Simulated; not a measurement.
# NaLi5Sn4, r2SCAN: a self-consistent calculation at fixed positions

Program: an electronic-structure code (development build), plane waves with its own PAW datasets. The cell is strained, with displaced atoms. It was generated, and needn't be a real material.

## Input

Lengths are in Å, energies in eV and positions fractional. Keys for the starting density, mixing and convergence are left out.

```yaml
crystal:
  lattice:
    - [4.69127, -0.013354, -0.007723]
    - [-2.3572, 4.072168, 0.016931]
    - [-2.366827, 1.395719, 10.592996]
  atoms:
    - { symbol: Na, position: [0.460701, 0.496597, 0.495451] }
    - { symbol: Li, position: [0.613929, 0.430994, 0.766568] }
    - { symbol: Li, position: [0.904546, 0.028008, 0.811411] }
    - { symbol: Sn, position: [0.770587, 0.24641, 0.297848] }
    - { symbol: Sn, position: [0.693203, 0.3172, 0.036904] }
    - { symbol: Li, position: [0.844755, 0.117877, 0.565051] }
    - { symbol: Sn, position: [0.218762, 0.772045, 0.680295] }
    - { symbol: Li, position: [0.05534, 0.930711, 0.186738] }
    - { symbol: Sn, position: [0.340189, 0.70727, 0.948737] }
    - { symbol: Li, position: [0.153459, 0.88314, 0.401951] }
kpoints:
  mp_grid: { grid: [5, 5, 2], shift: [0.0, 0.5, 0.5] }
magnetization:
  spin_polarized: false
scf:
  occupations: { method: fermi_dirac, width: 0.0332 }
  lower_state_search: "off"
hamiltonian:
  pseudopotentials: { kind: paw }
  xc: r2scan
basis:
  ecutwfc: 500
```

## Result

- Free energy: -26670.7163 eV per cell, -2667.0716 eV per atom (its zero depends on the PAW datasets)
- Energy extrapolated to zero smearing: -26670.7107 eV per cell
- Valence electrons: 80
- k-points at the start of the run: 25
- Spin: not polarised

Electrons near each atom are the smooth valence density's integral over a sphere (radii in Å: Na 1.40, Li 1.40, Sn 1.40). The spheres may overlap, only waves up to 11 Å⁻¹ are summed, and the values aren't ionic charges.

| Atom | Electrons |
|---|---|
| Na 1 | 8.33 |
| Li 2 | 2.74 |
| Li 3 | 2.64 |
| Sn 4 | 12.32 |
| Sn 5 | 12.36 |
| Li 6 | 2.68 |
| Sn 7 | 12.39 |
| Li 8 | 2.59 |
| Sn 9 | 12.33 |
| Li 10 | 2.72 |

Long-wave Fourier components of the smooth valence density, as its integral over the cell times exp(-iG·r), in electrons:

| h k l | d, Å | Re | Im |
|---|---|---|---|
| 0 0 1 | 10.585 | 4.76 | 2.52 |
| 0 0 2 | 5.292 | 6.84 | 0.84 |
| 1 -1 -1 | 4.043 | -9.43 | -2.02 |
| 0 1 0 | 4.029 | -7.31 | -0.06 |
| 1 0 0 | 4.021 | -8.21 | 1.11 |
| 0 1 1 | 3.944 | -21.5 | -1.24 |
| 1 -1 0 | 3.940 | -22.7 | -1.70 |
| 1 0 -1 | 3.927 | -21.6 | 6.42 |
| 1 -1 -2 | 3.633 | 14.9 | 3.25 |
| 1 0 1 | 3.611 | 14.1 | 2.03 |
| 0 1 -1 | 3.609 | 18.0 | 0.13 |
| 0 0 3 | 3.528 | 17.6 | 2.54 |
| 0 1 2 | 3.434 | -10.7 | 0.13 |
| 1 -1 1 | 3.419 | -13.1 | 0.07 |

This state isn't known to be the ground state.
